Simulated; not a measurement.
# K2Ga2, a composed functional: a self-consistent calculation at fixed positions

Program: an electronic-structure code (development build), plane waves with its own PAW datasets. The cell is a known structure type with other elements put in, then strained and with its atoms displaced. It was generated, and needn't be a real material.

## Input

Lengths are in Å, energies in eV and positions fractional. Keys for the starting density, mixing and convergence are left out.

```yaml
crystal:
  lattice:
    - [4.637491, 0.001429, 0.018656]
    - [2.31698, -5.728518, 0.011275]
    - [-0.016831, 0.001422, -4.192691]
  atoms:
    - { symbol: K, position: [0.171012, 0.669932, 0.706927] }
    - { symbol: K, position: [0.87638, 0.287255, 0.273269] }
    - { symbol: Ga, position: [0.468329, 0.193673, 0.726109] }
    - { symbol: Ga, position: [0.530298, 0.959283, 0.207781] }
kpoints:
  mp_grid: { grid: [3, 2, 3], shift: [0, 0, 0] }
magnetization:
  spin_polarized: false
scf:
  occupations: { method: fermi_dirac }
hamiltonian:
  pseudopotentials: { kind: paw }
  xc: { preset: r2scan0, exx: 0.091 }
basis:
  ecutwfc: 500
```

## Result

The hybrid ran on the mesh above. Its free energy and density were then corrected to a 4×3×4 mesh, by adding the change that an r2SCAN run showed between the two meshes.

- Free energy: -10663.2457 eV per cell, -2665.8114 eV per atom (its zero depends on the PAW datasets)
- Valence electrons: 44
- k-points at the start of the run: 10
- Spin: not polarised

Electrons near each atom are the smooth valence density's integral over a sphere (radii in Å: K 1.40, Ga 1.40). The spheres may overlap, only waves up to 11 Å⁻¹ are summed, and the values aren't ionic charges.

| Atom | Electrons |
|---|---|
| K 1 | 7.88 |
| K 2 | 7.97 |
| Ga 3 | 12.11 |
| Ga 4 | 12.01 |

Long-wave Fourier components of the smooth valence density, as its integral over the cell times exp(-iG·r), in electrons:

| h k l | d, Å | Re | Im |
|---|---|---|---|
| 0 1 0 | 5.729 | 10.2 | -8.75 |
| 1 0 0 | 4.300 | -13.4 | -1.26 |
| 1 1 0 | 4.298 | -9.52 | 8.36 |
| 0 0 1 | 4.193 | -1.42 | 0.12 |
| 0 1 -1 | 3.385 | 1.63 | 8.45 |
| 0 1 1 | 3.382 | 4.15 | -5.50 |
| 1 1 -1 | 3.013 | 13.9 | -5.98 |
| 1 0 -1 | 3.013 | -13.4 | 2.84 |
| 1 0 1 | 2.991 | 9.07 | -0.04 |
| 1 1 1 | 2.990 | -19.3 | 2.30 |
| 1 -1 0 | 2.949 | -18.6 | -2.38 |
| 1 2 0 | 2.947 | -12.6 | 3.03 |
| 0 2 0 | 2.865 | -6.08 | -3.16 |
| 1 2 -1 | 2.418 | 8.86 | -13.5 |

This state isn't known to be the ground state.
